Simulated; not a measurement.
# Ba7F16, PBE: a self-consistent calculation at fixed positions

Program: an electronic-structure code (development build), plane waves with its own PAW datasets. The cell is a crystal's, with a point defect. It was generated, and needn't be a real material.

## Input

Lengths are in Å, energies in eV and positions fractional. Keys for the starting density, mixing and convergence are left out.

```yaml
crystal:
  lattice:
    - [0.0, 6.2571123, 6.2571123]
    - [6.2571123, 0.0, 6.2571123]
    - [6.2571123, 6.2571123, 0.0]
  atoms:
    - { symbol: Ba, position: [0.0, 0.0, 0.5] }
    - { symbol: Ba, position: [0.0, 0.5, 0.0] }
    - { symbol: Ba, position: [0.0, 0.5, 0.5] }
    - { symbol: Ba, position: [0.5, 0.0, 0.0] }
    - { symbol: Ba, position: [0.5, 0.0, 0.5] }
    - { symbol: Ba, position: [0.5, 0.5, 0.0] }
    - { symbol: Ba, position: [0.5, 0.5, 0.5] }
    - { symbol: F, position: [0.125, 0.125, 0.125], spin: 0.125 }
    - { symbol: F, position: [0.125, 0.125, 0.625], spin: 0.125 }
    - { symbol: F, position: [0.125, 0.625, 0.125], spin: 0.125 }
    - { symbol: F, position: [0.125, 0.625, 0.625] }
    - { symbol: F, position: [0.625, 0.125, 0.125], spin: 0.125 }
    - { symbol: F, position: [0.625, 0.125, 0.625] }
    - { symbol: F, position: [0.625, 0.625, 0.125] }
    - { symbol: F, position: [0.625, 0.625, 0.625] }
    - { symbol: F, position: [0.375, 0.375, 0.375] }
    - { symbol: F, position: [0.375, 0.375, 0.875] }
    - { symbol: F, position: [0.375, 0.875, 0.375] }
    - { symbol: F, position: [0.375, 0.875, 0.875], spin: 0.125 }
    - { symbol: F, position: [0.875, 0.375, 0.375] }
    - { symbol: F, position: [0.875, 0.375, 0.875], spin: 0.125 }
    - { symbol: F, position: [0.875, 0.875, 0.375], spin: 0.125 }
    - { symbol: F, position: [0.875, 0.875, 0.875], spin: 0.125 }
kpoints:
  mp_grid: { grid: [3, 3, 3], shift: [0.0, 0.0, 0.0] }
magnetization:
  spin_polarized: true
scf:
  occupations: { method: fermi_dirac, width: 0.0258 }
hamiltonian:
  pseudopotentials: { kind: paw }
  xc: pbe
basis:
  ecutwfc: 420
total_charge: -1
```

## Result

- Free energy: -54614.0625 eV per cell, -2374.5245 eV per atom (its zero depends on the PAW datasets)
- Energy extrapolated to zero smearing: -54614.0398 eV per cell
- Valence electrons: 183
- k-points at the start of the run: 4
- Spin: collinear
- Total spin moment of the cell: about 1.0 μB

Electrons near each atom are the smooth valence density's integral over a sphere (radii in Å: Ba 1.40, F 0.96). The spheres may overlap, only waves up to 11 Å⁻¹ are summed, and the values aren't ionic charges. The spin moments are the program's own, from other spheres that don't overlap.

| Atom | Electrons | Spin moment, μB |
|---|---|---|
| Ba 1 | 7.35 | 0.00 |
| Ba 2 | 7.35 | 0.00 |
| Ba 3 | 7.35 | 0.00 |
| Ba 4 | 7.35 | 0.00 |
| Ba 5 | 7.35 | 0.00 |
| Ba 6 | 7.35 | 0.00 |
| Ba 7 | 7.36 | 0.00 |
| F 8 | 6.64 | 0.12 |
| F 9 | 6.64 | 0.12 |
| F 10 | 6.64 | 0.12 |
| F 11 | 6.70 | 0.00 |
| F 12 | 6.64 | 0.12 |
| F 13 | 6.70 | 0.00 |
| F 14 | 6.70 | 0.00 |
| F 15 | 6.70 | 0.00 |
| F 16 | 6.70 | 0.00 |
| F 17 | 6.70 | 0.00 |
| F 18 | 6.70 | 0.00 |
| F 19 | 6.64 | 0.12 |
| F 20 | 6.70 | 0.00 |
| F 21 | 6.64 | 0.12 |
| F 22 | 6.64 | 0.12 |
| F 23 | 6.64 | 0.12 |

Long-wave Fourier components of the smooth valence density, as its integral over the cell times exp(-iG·r), in electrons:

| h k l | d, Å | Re | Im |
|---|---|---|---|
| 0 0 1 | 7.225 | -7.71 | 0.00 |
| 0 1 0 | 7.225 | -7.71 | 0.00 |
| 1 0 0 | 7.225 | -7.71 | 0.00 |
| 1 1 1 | 7.225 | -7.71 | 0.00 |
| 0 1 1 | 6.257 | -7.23 | 0.00 |
| 1 0 1 | 6.257 | -7.23 | 0.00 |
| 1 1 0 | 6.257 | -7.23 | 0.00 |
| 0 1 -1 | 4.424 | -5.71 | 0.00 |
| 1 0 -1 | 4.424 | -5.71 | 0.00 |
| 1 1 2 | 4.424 | -5.71 | 0.00 |
| 1 2 1 | 4.424 | -5.71 | 0.00 |
| 1 -1 0 | 4.424 | -5.71 | 0.00 |
| 2 1 1 | 4.424 | -5.71 | 0.00 |
| 0 1 2 | 3.773 | -4.79 | 0.00 |

This state isn't known to be the ground state.
